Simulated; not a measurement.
# F4B4Tm2, PBE: a self-consistent calculation at fixed positions

Program: an electronic-structure code (development build), plane waves with its own PAW datasets. The cell is a slab in vacuum. It was generated, and needn't be a real material.

## Input

Lengths are in Å, energies in eV and positions fractional. Keys for the starting density, mixing and convergence are left out.

```yaml
crystal:
  lattice:
    - [3.58222, 0.0, 0.0]
    - [1.721706, -7.027404, 0.0]
    - [0.0, 0.0, 17.309101]
  atoms:
    - { symbol: F, position: [0.901042, 0.20001, 0.100132] }
    - { symbol: F, position: [0.088974, 0.792357, 0.229928] }
    - { symbol: F, position: [0.302491, 0.401387, 0.030381] }
    - { symbol: F, position: [0.488904, 0.989778, 0.163424] }
    - { symbol: B, position: [0.767267, 0.496378, 0.080535] }
    - { symbol: B, position: [0.95747, 0.091606, 0.2127] }
    - { symbol: B, position: [0.449606, 0.097774, 0.050089] }
    - { symbol: B, position: [0.641803, 0.700581, 0.179905] }
    - { symbol: Tm, position: [0.103432, 0.793949, 0.064668] }
    - { symbol: Tm, position: [0.31646, 0.388441, 0.196011] }
kpoints:
  mp_grid: { grid: [5, 3, 1], shift: [0.5, 0.5, 0.0] }
magnetization:
  spin_polarized: false
scf:
  occupations: { method: fermi_dirac }
  lower_state_search: "off"
hamiltonian:
  pseudopotentials: { kind: paw }
  xc: pbe
basis:
  ecutwfc: 420
```

## Result

- Free energy: -29666.6930 eV per cell, -2966.6693 eV per atom (its zero depends on the PAW datasets)
- Energy extrapolated to zero smearing: -29666.3349 eV per cell
- Valence electrons: 86
- k-points at the start of the run: 8
- Spin: not polarised

Electrons near each atom are the smooth valence density's integral over a sphere (radii in Å: F 0.96, B 1.15, Tm 1.40). The spheres may overlap, only waves up to 11 Å⁻¹ are summed, and the values aren't ionic charges.

| Atom | Electrons |
|---|---|
| F 1 | 6.63 |
| F 2 | 6.59 |
| F 3 | 6.59 |
| F 4 | 6.63 |
| B 5 | 2.28 |
| B 6 | 2.10 |
| B 7 | 2.08 |
| B 8 | 2.28 |
| Tm 9 | 20.87 |
| Tm 10 | 20.86 |

Long-wave Fourier components of the smooth valence density, as its integral over the cell times exp(-iG·r), in electrons:

| h k l | d, Å | Re | Im |
|---|---|---|---|
| 0 0 1 | 17.309 | 52.5 | -56.3 |
| 0 0 2 | 8.655 | -3.81 | -53.2 |
| 0 1 0 | 7.027 | -4.55 | 2.92 |
| 0 1 1 | 6.511 | -2.28 | 9.70 |
| 0 1 -1 | 6.511 | 1.50 | 0.83 |
| 0 0 3 | 5.770 | -18.0 | -14.3 |
| 0 1 2 | 5.455 | 6.68 | 10.5 |
| 0 1 -2 | 5.455 | 4.67 | 9.81 |
| 0 1 3 | 4.459 | 13.0 | 2.49 |
| 0 1 -3 | 4.459 | -6.89 | 19.4 |
| 0 0 4 | 4.327 | 4.84 | -0.36 |
| 0 1 4 | 3.685 | 10.1 | -7.35 |
| 0 1 -4 | 3.685 | -25.6 | 11.7 |
| 0 2 0 | 3.514 | -12.3 | 27.7 |

This state isn't known to be the ground state.
